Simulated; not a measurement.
# Si4Sr2, a composed functional: a self-consistent calculation at fixed positions

Program: an electronic-structure code (development build), plane waves with its own PAW datasets. The cell is a known structure type with other elements put in, at an estimated volume. It was generated, and needn't be a real material.

## Input

Lengths are in Å, energies in eV and positions fractional. Keys for the starting density, mixing and convergence are left out.

```yaml
crystal:
  lattice:
    - [0.0, 4.166267, 0.0]
    - [4.166267, 0.0, 0.0]
    - [2.083133, 2.083133, -6.873465]
  atoms:
    - { symbol: Si, position: [0.4167, 0.4167, 0.1666] }
    - { symbol: Si, position: [0.1667, 0.6667, 0.6666] }
    - { symbol: Si, position: [0.3333, 0.8333, 0.3334] }
    - { symbol: Si, position: [0.5833, 0.5833, 0.8334] }
    - { symbol: Sr, position: [0.0, 0.0, 0.0] }
    - { symbol: Sr, position: [0.75, 0.25, 0.5] }
kpoints:
  mp_grid: { grid: [5, 5, 3], shift: [0.0, 0.0, 0.0] }
magnetization:
  spin_polarized: false
scf:
  occupations: { method: fermi_dirac, width: 0.012 }
  lower_state_search: "off"
hamiltonian:
  pseudopotentials: { kind: paw }
  xc: { exchange: r2scan, correlation: pbesol }
basis:
  ecutwfc: 500
```

## Result

- Free energy: -9691.3129 eV per cell, -1615.2188 eV per atom (its zero depends on the PAW datasets)
- Energy extrapolated to zero smearing: -9691.3123 eV per cell
- Valence electrons: 36
- k-points at the start of the run: 24
- Spin: not polarised

Electrons near each atom are the smooth valence density's integral over a sphere (radii in Å: Si 1.40, Sr 1.40). The spheres may overlap, only waves up to 11 Å⁻¹ are summed, and the values aren't ionic charges.

| Atom | Electrons |
|---|---|
| Si 1 | 3.64 |
| Si 2 | 3.64 |
| Si 3 | 3.64 |
| Si 4 | 3.64 |
| Sr 5 | 8.20 |
| Sr 6 | 8.20 |

Long-wave Fourier components of the smooth valence density, as its integral over the cell times exp(-iG·r), in electrons:

| h k l | d, Å | Re | Im |
|---|---|---|---|
| 0 1 0 | 3.987 | 2.77 | -2.77 |
| 1 0 0 | 3.987 | 2.77 | 2.77 |
| 0 1 1 | 3.987 | 2.77 | 2.77 |
| 1 0 1 | 3.987 | 2.77 | -2.77 |
| 0 0 2 | 3.437 | 7.56 | 0.00 |
| 0 1 2 | 3.083 | 4.70 | -4.70 |
| 0 1 -1 | 3.083 | 4.70 | 4.70 |
| 1 0 2 | 3.083 | 4.70 | 4.70 |
| 1 0 -1 | 3.083 | 4.70 | -4.70 |
| 1 1 0 | 2.708 | 9.67 | 0.00 |
| 1 1 2 | 2.708 | 9.66 | 0.00 |
| 1 -1 1 | 2.708 | 9.66 | 0.00 |
| 1 -1 -1 | 2.708 | 9.66 | 0.00 |
| 0 1 3 | 2.295 | 3.70 | 3.70 |

This state isn't known to be the ground state.
